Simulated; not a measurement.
# O2Ge2Ba, a composed functional: a self-consistent calculation at fixed positions

Program: an electronic-structure code (development build), plane waves with its own PAW datasets. The cell is a known structure type with other elements put in, at an estimated volume. It was generated, and needn't be a real material.

## Input

Lengths are in Å, energies in eV and positions fractional. Keys for the starting density, mixing and convergence are left out.

```yaml
crystal:
  lattice:
    - [0.0, 4.395706, 0.0]
    - [4.395706, 0.0, 0.0]
    - [2.197853, 2.197853, -5.332264]
  atoms:
    - { symbol: O, position: [0.75, 0.25, 0.5] }
    - { symbol: O, position: [0.25, 0.75, 0.5] }
    - { symbol: Ge, position: [0.386, 0.386, 0.228] }
    - { symbol: Ge, position: [0.614, 0.614, 0.772] }
    - { symbol: Ba, position: [0.0, 0.0, 0.0] }
kpoints:
  mp_grid: { grid: [5, 5, 4], shift: [0.0, 0.0, 0.5] }
magnetization:
  spin_polarized: false
scf:
  occupations: { method: fermi_dirac }
  lower_state_search: "off"
hamiltonian:
  pseudopotentials: { kind: paw }
  xc: { exchange: r2scan, correlation: pbe }
basis:
  ecutwfc: 500
```

## Result

- Free energy: -15701.0149 eV per cell, -3140.2030 eV per atom (its zero depends on the PAW datasets)
- Energy extrapolated to zero smearing: -15700.9685 eV per cell
- Valence electrons: 50
- k-points at the start of the run: 30
- Spin: not polarised

Electrons near each atom are the smooth valence density's integral over a sphere (radii in Å: O 0.95, Ge 1.40, Ba 1.40). The spheres may overlap, only waves up to 11 Å⁻¹ are summed, and the values aren't ionic charges.

| Atom | Electrons |
|---|---|
| O 1 | 5.40 |
| O 2 | 5.40 |
| Ge 3 | 12.59 |
| Ge 4 | 12.59 |
| Ba 5 | 7.37 |

Long-wave Fourier components of the smooth valence density, as its integral over the cell times exp(-iG·r), in electrons:

| h k l | d, Å | Re | Im |
|---|---|---|---|
| 0 0 1 | 5.332 | -1.10 | 0.00 |
| 0 1 0 | 4.064 | -11.5 | 0.00 |
| 0 1 1 | 4.064 | -11.5 | 0.00 |
| 1 0 0 | 4.064 | -11.5 | 0.00 |
| 1 0 1 | 4.064 | -11.5 | 0.00 |
| 1 1 1 | 3.108 | 13.9 | 0.00 |
| 1 -1 0 | 3.108 | 13.9 | 0.00 |
| 0 1 2 | 2.764 | 12.7 | 0.00 |
| 0 1 -1 | 2.764 | 12.7 | 0.00 |
| 1 0 2 | 2.764 | 12.7 | 0.00 |
| 1 0 -1 | 2.764 | 12.7 | 0.00 |
| 1 1 0 | 2.685 | 13.6 | 0.00 |
| 1 1 2 | 2.685 | 13.6 | 0.00 |
| 1 -1 1 | 2.685 | 13.6 | 0.00 |

This state isn't known to be the ground state.
